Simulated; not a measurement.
# Cu8I8V, PBEsol: a self-consistent calculation at fixed positions

Program: an electronic-structure code (development build), plane waves with its own PAW datasets. The cell is a crystal's, with a point defect. It was generated, and needn't be a real material.

## Input

Lengths are in Å, energies in eV and positions fractional. Keys for the starting density, mixing and convergence are left out.

```yaml
crystal:
  lattice:
    - [0.011001, 6.277148, 6.259409]
    - [9.460833, -0.005318, 3.151524]
    - [6.294242, 0.015699, -6.264107]
  atoms:
    - { symbol: Cu, position: [0.980638, 0.028874, 0.977189] }
    - { symbol: Cu, position: [0.493867, 0.011866, 0.94886] }
    - { symbol: Cu, position: [0.022907, 0.968802, 0.545762] }
    - { symbol: Cu, position: [0.028852, 0.480431, 0.270857] }
    - { symbol: Cu, position: [0.451044, 0.027706, 0.479284] }
    - { symbol: Cu, position: [0.523122, 0.497471, 0.284308] }
    - { symbol: Cu, position: [0.011523, 0.495944, 0.743367] }
    - { symbol: Cu, position: [0.505717, 0.487329, 0.734308] }
    - { symbol: I, position: [0.246203, 0.144914, 0.052313] }
    - { symbol: I, position: [0.695099, 0.158736, 0.006478] }
    - { symbol: I, position: [0.241607, 0.107783, 0.558058] }
    - { symbol: I, position: [0.303955, 0.597804, 0.351634] }
    - { symbol: I, position: [0.738021, 0.117922, 0.54511] }
    - { symbol: I, position: [0.730992, 0.660366, 0.246126] }
    - { symbol: I, position: [0.256951, 0.63306, 0.800601] }
    - { symbol: I, position: [0.727431, 0.668318, 0.82341] }
    - { symbol: V, position: [0.789678, 0.837163, 0.029923] }
kpoints:
  mp_grid: { grid: [3, 3, 3], shift: [0.5, 0.5, 0.0] }
magnetization:
  spin_polarized: false
scf:
  occupations: { method: fermi_dirac }
  lower_state_search: "off"
hamiltonian:
  pseudopotentials: { kind: paw }
  xc: pbesol
total_charge: 2
basis:
  ecutwfc: 420
```

## Result

- Free energy: -115063.5430 eV per cell, -6768.4437 eV per atom (its zero depends on the PAW datasets)
- Energy extrapolated to zero smearing: -115063.3299 eV per cell
- Valence electrons: 299
- k-points at the start of the run: 14
- Spin: not polarised

Electrons near each atom are the smooth valence density's integral over a sphere (radii in Å: Cu 1.40, I 1.40, V 1.40). The spheres may overlap, only waves up to 11 Å⁻¹ are summed, and the values aren't ionic charges.

| Atom | Electrons |
|---|---|
| Cu 1 | 18.12 |
| Cu 2 | 18.61 |
| Cu 3 | 18.36 |
| Cu 4 | 18.31 |
| Cu 5 | 18.47 |
| Cu 6 | 18.25 |
| Cu 7 | 18.12 |
| Cu 8 | 18.52 |
| I 9 | 15.04 |
| I 10 | 15.13 |
| I 11 | 15.15 |
| I 12 | 15.12 |
| I 13 | 15.00 |
| I 14 | 15.22 |
| I 15 | 15.04 |
| I 16 | 15.06 |
| V 17 | 12.12 |

Long-wave Fourier components of the smooth valence density, as its integral over the cell times exp(-iG·r), in electrons:

| h k l | d, Å | Re | Im |
|---|---|---|---|
| 0 1 1 | 7.596 | 10.6 | 19.8 |
| 1 0 -1 | 7.556 | -0.16 | 24.2 |
| 0 1 0 | 7.280 | 7.83 | 3.10 |
| 1 1 0 | 7.260 | -9.99 | 8.72 |
| 1 0 0 | 6.292 | -11.2 | 3.03 |
| 0 0 1 | 5.777 | 5.79 | 13.7 |
| 1 -1 -1 | 5.770 | 8.85 | 17.4 |
| 0 2 1 | 4.855 | -24.8 | 6.72 |
| 1 1 -1 | 4.838 | -13.0 | -4.86 |
| 1 2 0 | 4.454 | -11.7 | -6.09 |
| 1 -1 -2 | 4.440 | 15.1 | 12.8 |
| 1 2 1 | 4.261 | 7.32 | -3.29 |
| 1 1 1 | 4.258 | -24.4 | 15.0 |
| 2 0 -1 | 4.241 | -17.0 | -12.4 |

This state isn't known to be the ground state.
